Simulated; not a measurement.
# Cu3TaS4, PBEsol with spin-orbit coupling: a self-consistent calculation at fixed positions

Program: an electronic-structure code (development build), plane waves with its own PAW datasets. The cell is a known structure type with other elements put in, then strained and with its atoms displaced. It was generated, and needn't be a real material.

## Input

Lengths are in Å, energies in eV and positions fractional. Keys for the starting density, mixing and convergence are left out.

```yaml
crystal:
  lattice:
    - [5.684358, 0.013156, -0.036932]
    - [0.013156, 5.625155, -0.036711]
    - [-0.036932, -0.036711, 5.508136]
  atoms:
    - { symbol: Cu, position: [0.504031, 0.016613, 0.994206], spin: 1, spin_axis: [-0.0067, -0.00666, 0.99996] }
    - { symbol: Cu, position: [0.00025, 0.508567, 0.012258], spin: 1, spin_axis: [-0.0067, -0.00666, 0.99996] }
    - { symbol: Cu, position: [0.013454, 0.017189, 0.511016], spin: 1, spin_axis: [-0.0067, -0.00666, 0.99996] }
    - { symbol: Ta, position: [0.99287, 0.013015, 0.003035] }
    - { symbol: S, position: [0.234585, 0.243585, 0.239187] }
    - { symbol: S, position: [0.246197, 0.769112, 0.76921] }
    - { symbol: S, position: [0.752431, 0.756293, 0.25675] }
    - { symbol: S, position: [0.760335, 0.253467, 0.754267] }
kpoints:
  mp_grid: { grid: [3, 3, 3], shift: [0.0, 0.5, 0.0] }
magnetization:
  noncollinear: true
  spin_orbit: true
scf:
  occupations: { method: cold, width: 0.0273 }
hamiltonian:
  pseudopotentials: { kind: paw_fr }
  xc: pbesol
basis:
  ecutwfc: 420
```

## Result

- Free energy: -33140.0477 eV per cell, -4142.5060 eV per atom (its zero depends on the PAW datasets)
- Energy extrapolated to zero smearing: -33140.0477 eV per cell
- Valence electrons: 94
- k-points at the start of the run: 27
- Spin: spinor wavefunctions, with every site's spin moment under 0.01 μB

Electrons near each atom are the smooth valence density's integral over a sphere (radii in Å: Cu 1.40, Ta 1.40, S 1.32). The spheres may overlap, only waves up to 11 Å⁻¹ are summed, and the values aren't ionic charges.

| Atom | Electrons |
|---|---|
| Cu 1 | 18.54 |
| Cu 2 | 18.58 |
| Cu 3 | 18.62 |
| Ta 4 | 11.48 |
| S 5 | 5.47 |
| S 6 | 5.38 |
| S 7 | 5.29 |
| S 8 | 5.41 |

Long-wave Fourier components of the smooth valence density, as the integral over the cell of the density times exp(-iG·r), in electrons:

| h k l | d, Å | Re | Im |
|---|---|---|---|
| 1 0 0 | 5.684 | 28.7 | -0.56 |
| 0 1 0 | 5.625 | 28.4 | -3.60 |
| 0 0 1 | 5.507 | 28.4 | 0.28 |
| 1 1 0 | 4.007 | -7.73 | -1.44 |
| 1 -1 0 | 3.989 | -7.56 | -0.72 |
| 1 0 -1 | 3.982 | -7.59 | 2.33 |
| 0 1 -1 | 3.961 | -7.77 | -2.69 |
| 1 0 1 | 3.929 | -7.44 | 0.41 |
| 0 1 1 | 3.910 | -7.20 | 2.99 |
| 1 1 -1 | 3.269 | -37.7 | -8.00 |
| 1 -1 1 | 3.231 | -37.7 | -11.5 |
| 1 -1 -1 | 3.231 | -38.7 | 8.59 |
| 1 1 1 | 3.212 | -36.5 | 18.2 |
| 2 0 0 | 2.842 | 39.2 | -2.82 |

This state isn't known to be the ground state.
